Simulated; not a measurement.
# Lu4I4O4, r2SCAN: a self-consistent calculation at fixed positions

Program: an electronic-structure code (development build), plane waves with its own PAW datasets. The cell is strained, with displaced atoms. It was generated, and needn't be a real material.

## Input

Lengths are in Å, energies in eV and positions fractional. Keys for the starting density, mixing and convergence are left out.

```yaml
crystal:
  lattice:
    - [8.094491, 0.00062, -0.044923]
    - [0.00031, 3.951416, -0.040074]
    - [-0.053492, -0.095436, 9.240545]
  atoms:
    - { symbol: Lu, position: [0.362682, 0.743067, 0.399484] }
    - { symbol: Lu, position: [0.867644, 0.788497, 0.369824] }
    - { symbol: Lu, position: [0.134293, 0.265273, 0.60743] }
    - { symbol: Lu, position: [0.630212, 0.256874, 0.61577] }
    - { symbol: I, position: [0.129484, 0.321035, 0.171106] }
    - { symbol: I, position: [0.62934, 0.2619, 0.161496] }
    - { symbol: I, position: [0.356896, 0.792881, 0.820109] }
    - { symbol: I, position: [0.88265, 0.755964, 0.822015] }
    - { symbol: O, position: [0.378133, 0.191729, 0.505258] }
    - { symbol: O, position: [0.891336, 0.234857, 0.483365] }
    - { symbol: O, position: [0.130166, 0.746401, 0.458472] }
    - { symbol: O, position: [0.609195, 0.732715, 0.512643] }
kpoints:
  mp_grid: { grid: [3, 5, 2], shift: [0.0, 0.5, 0.5] }
magnetization:
  spin_polarized: false
scf:
  occupations: { method: fermi_dirac }
  lower_state_search: "off"
hamiltonian:
  pseudopotentials: { kind: paw }
  xc: r2scan
basis:
  ecutwfc: 500
```

## Result

- Free energy: -91383.6340 eV per cell, -7615.3028 eV per atom (its zero depends on the PAW datasets)
- Energy extrapolated to zero smearing: -91383.6340 eV per cell
- Valence electrons: 192
- k-points at the start of the run: 15
- Spin: not polarised

Electrons near each atom are the smooth valence density's integral over a sphere (radii in Å: Lu 1.40, I 1.40, O 0.95). The spheres may overlap, only waves up to 11 Å⁻¹ are summed, and the values aren't ionic charges.

| Atom | Electrons |
|---|---|
| Lu 1 | 23.27 |
| Lu 2 | 22.86 |
| Lu 3 | 22.78 |
| Lu 4 | 22.83 |
| I 5 | 15.14 |
| I 6 | 15.12 |
| I 7 | 15.12 |
| I 8 | 15.11 |
| O 9 | 5.82 |
| O 10 | 5.76 |
| O 11 | 5.80 |
| O 12 | 5.77 |

Long-wave Fourier components of the smooth valence density, as its integral over the cell times exp(-iG·r), in electrons:

| h k l | d, Å | Re | Im |
|---|---|---|---|
| 0 0 1 | 9.239 | -64.7 | -1.09 |
| 1 0 0 | 8.094 | 1.75 | -3.59 |
| 1 0 -1 | 6.123 | 0.05 | 8.01 |
| 1 0 1 | 6.054 | 3.86 | -0.02 |
| 0 0 2 | 4.619 | 2.82 | -0.14 |
| 2 0 0 | 4.047 | -9.55 | -0.47 |
| 1 0 -2 | 4.032 | -8.51 | -12.5 |
| 1 0 2 | 3.993 | -3.12 | 1.46 |
| 0 1 0 | 3.951 | 0.25 | 0.69 |
| 2 0 -1 | 3.723 | -3.91 | -1.84 |
| 2 0 1 | 3.692 | 9.97 | -0.63 |
| 0 1 -1 | 3.660 | -12.5 | -4.57 |
| 0 1 1 | 3.606 | 5.73 | 3.49 |
| 1 -1 0 | 3.550 | -4.77 | 2.51 |

This state isn't known to be the ground state.
